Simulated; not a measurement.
# W2Te4, a composed functional: a self-consistent calculation at fixed positions

Program: an electronic-structure code (development build), plane waves with its own PAW datasets. The cell is a known structure type with other elements put in, at an estimated volume. It was generated, and needn't be a real material.

## Input

Lengths are in Å, energies in eV and positions fractional. Keys for the starting density, mixing and convergence are left out.

```yaml
crystal:
  lattice:
    - [3.477045, 0.0, 0.0]
    - [-1.738522, 3.011214, 0.0]
    - [0.0, 0.0, 13.730195]
  atoms:
    - { symbol: W, position: [0.33333, 0.66667, 0.25] }
    - { symbol: W, position: [0.66666, 0.33333, 0.75] }
    - { symbol: Te, position: [0.33333, 0.66667, 0.6211] }
    - { symbol: Te, position: [0.66666, 0.33333, 0.1211] }
    - { symbol: Te, position: [0.33333, 0.66667, 0.8789] }
    - { symbol: Te, position: [0.66667, 0.33334, 0.3789] }
kpoints:
  mp_grid: { grid: [4, 4, 1], shift: [0, 0, 0] }
magnetization:
  spin_polarized: false
scf:
  occupations: { method: cold, width: 0.0979 }
hamiltonian:
  pseudopotentials: { kind: paw }
  xc: { preset: r2scan0, exx: 0.18 }
basis:
  ecutwfc: 500
```

## Result

The hybrid ran on the mesh above. Its free energy and density were then corrected to a 6×6×2 mesh, by adding the change that an r2SCAN run showed between the two meshes.

- Free energy: -48768.2668 eV per cell, -8128.0445 eV per atom (its zero depends on the PAW datasets)
- Valence electrons: 92
- k-points at the start of the run: 4
- Spin: not polarised

Electrons near each atom are the smooth valence density's integral over a sphere (radii in Å: W 1.40, Te 1.40). The spheres may overlap, only waves up to 11 Å⁻¹ are summed, and the values aren't ionic charges.

| Atom | Electrons |
|---|---|
| W 1 | 12.54 |
| W 2 | 12.54 |
| Te 3 | 14.33 |
| Te 4 | 14.33 |
| Te 5 | 14.33 |
| Te 6 | 14.33 |

Long-wave Fourier components of the smooth valence density, as its integral over the cell times exp(-iG·r), in electrons:

| h k l | d, Å | Re | Im |
|---|---|---|---|
| 0 0 2 | 6.865 | -21.6 | 0.00 |
| 0 0 4 | 3.433 | -24.7 | 0.00 |
| 0 1 0 | 3.011 | -26.3 | 0.00 |
| 1 0 0 | 3.011 | -26.3 | 0.00 |
| 1 -1 0 | 3.011 | -26.3 | 0.00 |
| 0 1 1 | 2.941 | -9.64 | 0.00 |
| 0 1 -1 | 2.941 | 9.64 | 0.00 |
| 1 0 1 | 2.941 | 9.64 | 0.00 |
| 1 0 -1 | 2.941 | -9.64 | 0.00 |
| 1 -1 1 | 2.941 | -9.64 | 0.00 |
| 1 -1 -1 | 2.941 | 9.64 | 0.00 |
| 0 1 2 | 2.758 | 5.64 | 0.00 |
| 0 1 -2 | 2.758 | 5.64 | 0.00 |
| 1 0 2 | 2.758 | 5.64 | 0.00 |

This state isn't known to be the ground state.
